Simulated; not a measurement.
# Na2Si4C4, a composed functional: a self-consistent calculation at fixed positions

Program: an electronic-structure code (development build), plane waves with its own PAW datasets. The cell is a known structure type with other elements put in, at an estimated volume. It was generated, and needn't be a real material.

## Input

Lengths are in Å, energies in eV and positions fractional. Keys for the starting density, mixing and convergence are left out.

```yaml
crystal:
  lattice:
    - [5.731555, 0.0, 0.0]
    - [0.0, 5.731555, 0.0]
    - [0.0, 0.0, 3.794389]
  atoms:
    - { symbol: Na, position: [0.0, 0.0, 0.0] }
    - { symbol: Na, position: [0.5, 0.5, 0.0] }
    - { symbol: Si, position: [0.3626, 0.8626, 0.5] }
    - { symbol: Si, position: [0.1374, 0.3626, 0.5] }
    - { symbol: Si, position: [0.6374, 0.1374, 0.5] }
    - { symbol: Si, position: [0.8626, 0.6374, 0.5] }
    - { symbol: C, position: [0.162, 0.662, 0.5] }
    - { symbol: C, position: [0.338, 0.162, 0.5] }
    - { symbol: C, position: [0.838, 0.338, 0.5] }
    - { symbol: C, position: [0.662, 0.838, 0.5] }
kpoints:
  mp_grid: { grid: [3, 3, 5], shift: [0.5, 0.5, 0.0] }
magnetization:
  spin_polarized: false
scf:
  occupations: { method: fermi_dirac }
  lower_state_search: "off"
hamiltonian:
  pseudopotentials: { kind: paw }
  xc: { exchange: { pbe: 0.87, rpbe: 0.13 }, correlation: lda }
basis:
  ecutwfc: 420
```

## Result

- Free energy: -6616.4083 eV per cell, -661.6408 eV per atom (its zero depends on the PAW datasets)
- Energy extrapolated to zero smearing: -6616.3760 eV per cell
- Valence electrons: 50
- k-points at the start of the run: 9
- Spin: not polarised

Electrons near each atom are the smooth valence density's integral over a sphere (radii in Å: Na 1.40, Si 1.40, C 1.06). The spheres may overlap, only waves up to 11 Å⁻¹ are summed, and the values aren't ionic charges.

| Atom | Electrons |
|---|---|
| Na 1 | 8.39 |
| Na 2 | 8.39 |
| Si 3 | 5.41 |
| Si 4 | 5.41 |
| Si 5 | 5.41 |
| Si 6 | 5.41 |
| C 7 | 4.54 |
| C 8 | 4.54 |
| C 9 | 4.54 |
| C 10 | 4.54 |

Long-wave Fourier components of the smooth valence density, as its integral over the cell times exp(-iG·r), in electrons:

| h k l | d, Å | Re | Im |
|---|---|---|---|
| 1 1 0 | 4.053 | 7.81 | 0.00 |
| 1 -1 0 | 4.053 | 7.81 | 0.00 |
| 0 0 1 | 3.794 | -4.69 | 0.00 |
| 0 2 0 | 2.866 | 7.81 | 0.00 |
| 2 0 0 | 2.866 | 7.81 | 0.00 |
| 1 1 1 | 2.770 | 16.9 | 0.00 |
| 1 1 -1 | 2.770 | 16.9 | 0.00 |
| 1 -1 1 | 2.770 | 16.9 | 0.00 |
| 1 -1 -1 | 2.770 | 16.9 | 0.00 |
| 1 2 0 | 2.563 | -4.77 | 0.00 |
| 1 -2 0 | 2.563 | 4.77 | 0.00 |
| 2 1 0 | 2.563 | 4.77 | 0.00 |
| 2 -1 0 | 2.563 | -4.77 | 0.00 |
| 0 2 1 | 2.287 | 15.1 | 0.00 |

This state isn't known to be the ground state.
